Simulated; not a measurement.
# YCo5, PBE: a self-consistent calculation at fixed positions

Program: an electronic-structure code (development build), plane waves with its own PAW datasets. The cell is strained, with displaced atoms. It was generated, and needn't be a real material.

## Input

Lengths are in Å, energies in eV and positions fractional. Keys for the starting density, mixing and convergence are left out.

```yaml
crystal:
  lattice:
    - [2.392038, 4.332459, 0.050232]
    - [-2.532126, 4.413339, 0.038005]
    - [0.009904, 0.041268, 3.901572]
  atoms:
    - { symbol: "Y", position: [0.029585, 0.986477, 0.009642] }
    - { symbol: Co, position: [0.484783, 0.507809, 0.517176] }
    - { symbol: Co, position: [0.506769, 0.006192, 0.495242] }
    - { symbol: Co, position: [0.009957, 0.482903, 0.500482] }
    - { symbol: Co, position: [0.339375, 0.322207, 0.999858] }
    - { symbol: Co, position: [0.655488, 0.678875, 0.013493] }
kpoints:
  mp_grid: { grid: [4, 4, 5], shift: [0.0, 0.0, 0.5] }
magnetization:
  spin_polarized: false
scf:
  occupations: { method: fermi_dirac }
  lower_state_search: "off"
hamiltonian:
  pseudopotentials: { kind: paw }
  xc: pbe
basis:
  ecutwfc: 420
```

## Result

- Free energy: -29479.2793 eV per cell, -4913.2132 eV per atom (its zero depends on the PAW datasets)
- Energy extrapolated to zero smearing: -29479.0412 eV per cell
- Valence electrons: 96
- k-points at the start of the run: 42
- Spin: not polarised

Electrons near each atom are the smooth valence density's integral over a sphere (radii in Å: Y 1.40, Co 1.39). The spheres may overlap, only waves up to 11 Å⁻¹ are summed, and the values aren't ionic charges.

| Atom | Electrons |
|---|---|
| Y 1 | 8.99 |
| Co 2 | 16.90 |
| Co 3 | 16.93 |
| Co 4 | 16.89 |
| Co 5 | 16.95 |
| Co 6 | 16.89 |

Long-wave Fourier components of the smooth valence density, as its integral over the cell times exp(-iG·r), in electrons:

| h k l | d, Å | Re | Im |
|---|---|---|---|
| 1 1 0 | 4.370 | -22.2 | 0.26 |
| 0 1 0 | 4.350 | -19.8 | -0.73 |
| 1 0 0 | 4.231 | -23.1 | -3.30 |
| 0 0 1 | 3.901 | -7.20 | -0.46 |
| 1 1 1 | 2.941 | 3.74 | 0.21 |
| 0 1 1 | 2.912 | 7.44 | 0.04 |
| 0 1 -1 | 2.896 | 5.57 | 3.24 |
| 1 0 1 | 2.889 | 4.64 | -0.40 |
| 1 1 -1 | 2.881 | 5.58 | -3.55 |
| 1 0 -1 | 2.847 | 2.63 | 0.88 |
| 1 2 0 | 2.544 | 15.5 | 3.28 |
| 2 1 0 | 2.472 | 15.0 | -3.24 |
| 1 -1 0 | 2.461 | 14.8 | 2.92 |
| 2 2 0 | 2.185 | 24.2 | -0.68 |

This state isn't known to be the ground state.
